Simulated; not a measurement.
# YRh2Si2, PBE: a self-consistent calculation at fixed positions

Program: an electronic-structure code (development build), plane waves with its own PAW datasets. The cell is a known structure type with other elements put in, then strained and with its atoms displaced. It was generated, and needn't be a real material.

## Input

Lengths are in Å, energies in eV and positions fractional. Keys for the starting density, mixing and convergence are left out.

```yaml
crystal:
  lattice:
    - [0.04577, 4.003733, -0.012337]
    - [4.058964, 0.04577, -0.019538]
    - [2.07526, 2.039206, -4.63148]
  atoms:
    - { symbol: "Y", position: [0.010889, 0.041757, 0.010142] }
    - { symbol: Rh, position: [0.784659, 0.259443, 0.496414] }
    - { symbol: Rh, position: [0.294415, 0.766852, 0.474754] }
    - { symbol: Si, position: [0.365036, 0.351668, 0.291214] }
    - { symbol: Si, position: [0.620547, 0.592763, 0.730386] }
kpoints:
  mp_grid: { grid: [5, 5, 4], shift: [0.0, 0.5, 0.5] }
magnetization:
  spin_polarized: false
scf:
  occupations: { method: fermi_dirac }
  lower_state_search: "off"
hamiltonian:
  pseudopotentials: { kind: paw }
  xc: pbe
basis:
  ecutwfc: 420
```

## Result

- Free energy: -17929.4928 eV per cell, -3585.8986 eV per atom (its zero depends on the PAW datasets)
- Energy extrapolated to zero smearing: -17929.4480 eV per cell
- Valence electrons: 53
- k-points at the start of the run: 50
- Spin: not polarised

Electrons near each atom are the smooth valence density's integral over a sphere (radii in Å: Y 1.40, Rh 1.40, Si 1.40). The spheres may overlap, only waves up to 11 Å⁻¹ are summed, and the values aren't ionic charges.

| Atom | Electrons |
|---|---|
| Y 1 | 9.01 |
| Rh 2 | 17.02 |
| Rh 3 | 17.01 |
| Si 4 | 4.69 |
| Si 5 | 4.34 |

Long-wave Fourier components of the smooth valence density, as its integral over the cell times exp(-iG·r), in electrons:

| h k l | d, Å | Re | Im |
|---|---|---|---|
| 0 0 1 | 4.615 | -20.6 | -2.94 |
| 0 1 1 | 3.728 | 5.45 | -2.33 |
| 0 1 0 | 3.702 | 4.34 | -2.23 |
| 1 0 1 | 3.681 | 3.50 | -0.66 |
| 1 0 0 | 3.664 | 3.28 | -0.36 |
| 1 1 1 | 2.883 | -13.7 | 3.42 |
| 1 -1 0 | 2.818 | -13.5 | 4.08 |
| 0 1 2 | 2.463 | 2.74 | -1.68 |
| 1 1 2 | 2.457 | 20.5 | -4.52 |
| 1 0 2 | 2.447 | 6.69 | -0.96 |
| 0 1 -1 | 2.441 | 3.15 | -0.29 |
| 1 1 0 | 2.433 | 20.1 | -6.96 |
| 1 0 -1 | 2.432 | 6.40 | -0.48 |
| 1 -1 -1 | 2.408 | 20.1 | -3.35 |

This state isn't known to be the ground state.
